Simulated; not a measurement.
# Rh3S8P2, revPBE: a self-consistent calculation at fixed positions

Program: an electronic-structure code (development build), plane waves with its own PAW datasets. The cell is a known structure type with other elements put in, then strained and with its atoms displaced. It was generated, and needn't be a real material.

## Input

Lengths are in Å, energies in eV and positions fractional. Keys for the starting density, mixing and convergence are left out.

```yaml
crystal:
  lattice:
    - [6.765447, 0.007829, 0.006799]
    - [-3.375943, 5.890335, 0.002597]
    - [0.0072, 0.007332, 7.208798]
  atoms:
    - { symbol: Rh, position: [0.491397, 0.003257, 0.000871] }
    - { symbol: Rh, position: [0.011991, 0.480616, 0.984844] }
    - { symbol: Rh, position: [0.508836, 0.492567, 0.003802] }
    - { symbol: S, position: [0.160802, 0.798837, 0.177308] }
    - { symbol: S, position: [0.159113, 0.330988, 0.160988] }
    - { symbol: S, position: [0.661054, 0.821934, 0.185947] }
    - { symbol: S, position: [0.803256, 0.172084, 0.815965] }
    - { symbol: S, position: [0.34368, 0.165014, 0.831941] }
    - { symbol: S, position: [0.822665, 0.659791, 0.805477] }
    - { symbol: P, position: [0.348277, 0.677684, 0.31509] }
    - { symbol: P, position: [0.666016, 0.321173, 0.715093] }
    - { symbol: S, position: [0.367847, 0.679418, 0.557617] }
    - { symbol: S, position: [0.649958, 0.345647, 0.435856] }
kpoints:
  mp_grid: { grid: [3, 3, 3], shift: [0.0, 0.5, 0.5] }
magnetization:
  spin_polarized: false
scf:
  occupations: { method: fermi_dirac }
  lower_state_search: "off"
hamiltonian:
  pseudopotentials: { kind: paw }
  xc: revpbe
basis:
  ecutwfc: 420
```

## Result

- Free energy: -27976.7617 eV per cell, -2152.0586 eV per atom (its zero depends on the PAW datasets)
- Energy extrapolated to zero smearing: -27976.6062 eV per cell
- Valence electrons: 109
- k-points at the start of the run: 14
- Spin: not polarised

Electrons near each atom are the smooth valence density's integral over a sphere (radii in Å: Rh 1.40, S 1.32, P 1.39). The spheres may overlap, only waves up to 11 Å⁻¹ are summed, and the values aren't ionic charges.

| Atom | Electrons |
|---|---|
| Rh 1 | 16.52 |
| Rh 2 | 16.55 |
| Rh 3 | 16.41 |
| S 4 | 5.57 |
| S 5 | 5.55 |
| S 6 | 5.54 |
| S 7 | 6.02 |
| S 8 | 5.73 |
| S 9 | 5.48 |
| P 10 | 5.91 |
| P 11 | 6.05 |
| S 12 | 5.73 |
| S 13 | 5.35 |

Long-wave Fourier components of the smooth valence density, as its integral over the cell times exp(-iG·r), in electrons:

| h k l | d, Å | Re | Im |
|---|---|---|---|
| 0 0 1 | 7.209 | 47.5 | 1.30 |
| 0 1 0 | 5.894 | -19.6 | -2.07 |
| 1 0 0 | 5.874 | -21.4 | 0.26 |
| 1 -1 0 | 5.862 | -18.9 | 0.10 |
| 0 1 1 | 4.568 | 2.11 | -4.58 |
| 1 0 1 | 4.560 | -15.8 | -0.84 |
| 0 1 -1 | 4.559 | -17.3 | -3.82 |
| 1 -1 1 | 4.550 | 0.52 | -2.27 |
| 1 0 -1 | 4.547 | 2.75 | -2.60 |
| 1 -1 -1 | 4.546 | -17.5 | 1.98 |
| 0 0 2 | 3.604 | 25.3 | 2.00 |
| 1 1 0 | 3.401 | -7.74 | -1.50 |
| 1 -2 0 | 3.394 | -7.69 | -2.90 |
| 2 -1 0 | 3.383 | -7.06 | 6.04 |

This state isn't known to be the ground state.
